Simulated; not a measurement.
# Al2HgSe4, PBE: a self-consistent calculation at fixed positions

Program: an electronic-structure code (development build), plane waves with its own PAW datasets. The cell is disordered. It was generated, and needn't be a real material.

## Input

Lengths are in Å, energies in eV and positions fractional. Keys for the starting density, mixing and convergence are left out.

```yaml
crystal:
  lattice:
    - [6.003198, 1.399932, 0.529547]
    - [-0.267211, 6.242426, -0.159612]
    - [1.539021, 1.407019, 5.330599]
  atoms:
    - { symbol: Al, position: [0.018281, 0.525622, 0.419061] }
    - { symbol: Hg, position: [0.643257, 0.22066, 0.769759] }
    - { symbol: Se, position: [0.516553, 0.617026, 0.077972] }
    - { symbol: Se, position: [0.279166, 0.666814, 0.70011] }
    - { symbol: Se, position: [0.775548, 0.910917, 0.201998] }
    - { symbol: Se, position: [0.127204, 0.207068, 0.840456] }
    - { symbol: Al, position: [0.260558, 0.072494, 0.312553] }
kpoints:
  mp_grid: { grid: [3, 3, 4], shift: [0.0, 0.5, 0.5] }
magnetization:
  spin_polarized: false
scf:
  occupations: { method: fermi_dirac }
  lower_state_search: "off"
hamiltonian:
  pseudopotentials: { kind: paw }
  xc: pbe
basis:
  ecutwfc: 420
```

## Result

- Free energy: -36762.6075 eV per cell, -5251.8011 eV per atom (its zero depends on the PAW datasets)
- Energy extrapolated to zero smearing: -36762.5273 eV per cell
- Valence electrons: 90
- k-points at the start of the run: 18
- Spin: not polarised

Electrons near each atom are the smooth valence density's integral over a sphere (radii in Å: Al 1.40, Hg 1.40, Se 1.40). The spheres may overlap, only waves up to 11 Å⁻¹ are summed, and the values aren't ionic charges.

| Atom | Electrons |
|---|---|
| Al 1 | 1.57 |
| Hg 2 | 18.46 |
| Se 3 | 14.65 |
| Se 4 | 14.64 |
| Se 5 | 14.67 |
| Se 6 | 14.68 |
| Al 7 | 1.56 |

Long-wave Fourier components of the smooth valence density, as its integral over the cell times exp(-iG·r), in electrons:

| h k l | d, Å | Re | Im |
|---|---|---|---|
| 0 1 0 | 6.073 | 1.21 | -1.97 |
| 1 0 0 | 5.646 | -13.6 | 2.98 |
| 0 0 1 | 5.194 | 19.5 | 19.5 |
| 1 0 1 | 4.820 | 12.2 | 5.53 |
| 1 1 0 | 4.383 | 17.9 | 6.54 |
| 1 1 1 | 4.302 | 1.05 | 7.34 |
| 0 1 1 | 4.284 | 24.9 | -9.02 |
| 1 -1 0 | 3.925 | 5.94 | 23.0 |
| 0 1 -1 | 3.679 | -24.1 | 4.11 |
| 1 -1 1 | 3.404 | 23.3 | -14.8 |
| 1 0 -1 | 3.264 | -23.8 | 5.14 |
| 0 2 0 | 3.037 | -20.2 | -21.0 |
| 2 0 1 | 2.991 | 28.4 | -16.9 |
| 2 1 1 | 2.932 | -2.32 | 2.70 |

This state isn't known to be the ground state.
